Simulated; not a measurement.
# Sn2H2, a composed functional: a self-consistent calculation at fixed positions

Program: an electronic-structure code (development build), plane waves with its own PAW datasets. The cell is a known structure type with other elements put in, at an estimated volume. It was generated, and needn't be a real material.

## Input

Lengths are in Å, energies in eV and positions fractional. Keys for the starting density, mixing and convergence are left out.

```yaml
crystal:
  lattice:
    - [3.80906, 0.0, 0.0]
    - [0.0, 3.80906, 0.0]
    - [0.0, 0.0, 4.842714]
  atoms:
    - { symbol: Sn, position: [0.25, 0.25, 0.2377] }
    - { symbol: Sn, position: [0.75, 0.75, 0.7623] }
    - { symbol: H, position: [0.75, 0.25, 0.0] }
    - { symbol: H, position: [0.25, 0.75, 0.0] }
kpoints:
  mp_grid: { grid: [3, 3, 2], shift: [0, 0, 0] }
magnetization:
  spin_polarized: false
scf:
  occupations: { method: fermi_dirac }
hamiltonian:
  pseudopotentials: { kind: paw }
  xc:
    exchange: pbe
    correlation: pbe
    exx: [{ coeff: 0.196, omega: 0.533 }, { coeff: 0.08 }]
basis:
  ecutwfc: 420
```

## Result

The hybrid ran on the mesh above. Its free energy and density were then corrected to a 5×5×4 mesh, by adding the change that a PBE run showed between the two meshes.

- Free energy: -12083.8659 eV per cell, -3020.9665 eV per atom (its zero depends on the PAW datasets)
- Valence electrons: 30
- k-points at the start of the run: 6
- Spin: not polarised

Electrons near each atom are the smooth valence density's integral over a sphere (radii in Å: Sn 1.40, H 0.66). The spheres may overlap, only waves up to 11 Å⁻¹ are summed, and the values aren't ionic charges.

| Atom | Electrons |
|---|---|
| Sn 1 | 12.07 |
| Sn 2 | 12.07 |
| H 3 | 0.60 |
| H 4 | 0.60 |

Long-wave Fourier components of the smooth valence density, as its integral over the cell times exp(-iG·r), in electrons:

| h k l | d, Å | Re | Im |
|---|---|---|---|
| 0 0 1 | 4.843 | 3.35 | 0.00 |
| 0 1 1 | 2.994 | -16.1 | 0.00 |
| 0 1 -1 | 2.994 | 16.1 | 0.00 |
| 1 0 1 | 2.994 | -16.1 | 0.00 |
| 1 0 -1 | 2.994 | 16.1 | 0.00 |
| 1 1 0 | 2.693 | -13.5 | 0.00 |
| 1 -1 0 | 2.693 | 13.5 | 0.00 |
| 0 0 2 | 2.421 | -11.9 | 0.00 |
| 1 1 1 | 2.354 | 0.09 | 0.00 |
| 1 1 -1 | 2.354 | 0.09 | 0.00 |
| 1 -1 1 | 2.354 | -0.09 | 0.00 |
| 1 -1 -1 | 2.354 | -0.09 | 0.00 |
| 0 1 2 | 2.043 | -1.66 | 0.00 |
| 0 1 -2 | 2.043 | 1.66 | 0.00 |

This state isn't known to be the ground state.
